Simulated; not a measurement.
# GdHg, a composed functional: a self-consistent calculation at fixed positions

Program: an electronic-structure code (development build), plane waves with its own PAW datasets. The cell is a crystal's, with a point defect. It was generated, and needn't be a real material.

## Input

Lengths are in Å, energies in eV and positions fractional. Keys for the starting density, mixing and convergence are left out.

```yaml
crystal:
  lattice:
    - [-0.060692, 3.218638, 3.221148]
    - [3.157679, -0.009892, 3.170348]
    - [3.15543, 3.165588, -0.007643]
  atoms:
    - { symbol: Gd, position: [0.028895, 0.922407, 0.99884] }
    - { symbol: Hg, position: [0.506924, 0.435606, 0.502423] }
kpoints:
  mp_grid: { grid: [5, 5, 5], shift: [0.0, 0.0, 0.0] }
magnetization:
  spin_polarized: false
scf:
  occupations: { method: tetrahedron }
  lower_state_search: "off"
hamiltonian:
  pseudopotentials: { kind: paw }
  xc: { exchange: { slater: 0.14, b88: 0.86 }, correlation: lda }
basis:
  ecutwfc: 420
```

## Result

- Free energy: -23276.4078 eV per cell, -11638.2039 eV per atom (its zero depends on the PAW datasets)
- Valence electrons: 38
- k-points at the start of the run: 63
- Spin: not polarised

Electrons near each atom are the smooth valence density's integral over a sphere (radii in Å: Gd 1.40, Hg 1.40). The spheres may overlap, only waves up to 11 Å⁻¹ are summed, and the values aren't ionic charges.

| Atom | Electrons |
|---|---|
| Gd 1 | 15.80 |
| Hg 2 | 18.69 |

Long-wave Fourier components of the smooth valence density, as the integral over the cell of the density times exp(-iG·r), in electrons:

| h k l | d, Å | Re | Im |
|---|---|---|---|
| 1 0 0 | 3.752 | -2.45 | -1.61 |
| 0 1 0 | 3.674 | -2.50 | 0.04 |
| 0 0 1 | 3.670 | -2.24 | 0.31 |
| 1 1 1 | 3.658 | -1.97 | -1.14 |
| 1 1 0 | 3.199 | 22.9 | 8.00 |
| 1 0 1 | 3.196 | 24.1 | -2.69 |
| 0 1 1 | 3.186 | 21.9 | 10.2 |
| 1 -1 0 | 2.279 | 14.7 | -9.05 |
| 1 0 -1 | 2.278 | 17.3 | -1.78 |
| 2 1 1 | 2.276 | 16.9 | 3.83 |
| 0 1 -1 | 2.246 | 15.4 | 7.40 |
| 1 2 1 | 2.237 | 12.2 | 11.9 |
| 1 1 2 | 2.235 | 16.1 | 5.44 |
| 2 1 0 | 1.948 | -0.58 | -1.51 |

A later search on this cell and these settings reached a state 7.2 meV per atom lower, so the state above isn't the ground state. Spin polarisation was switched off, and a magnetic state may lie much lower.
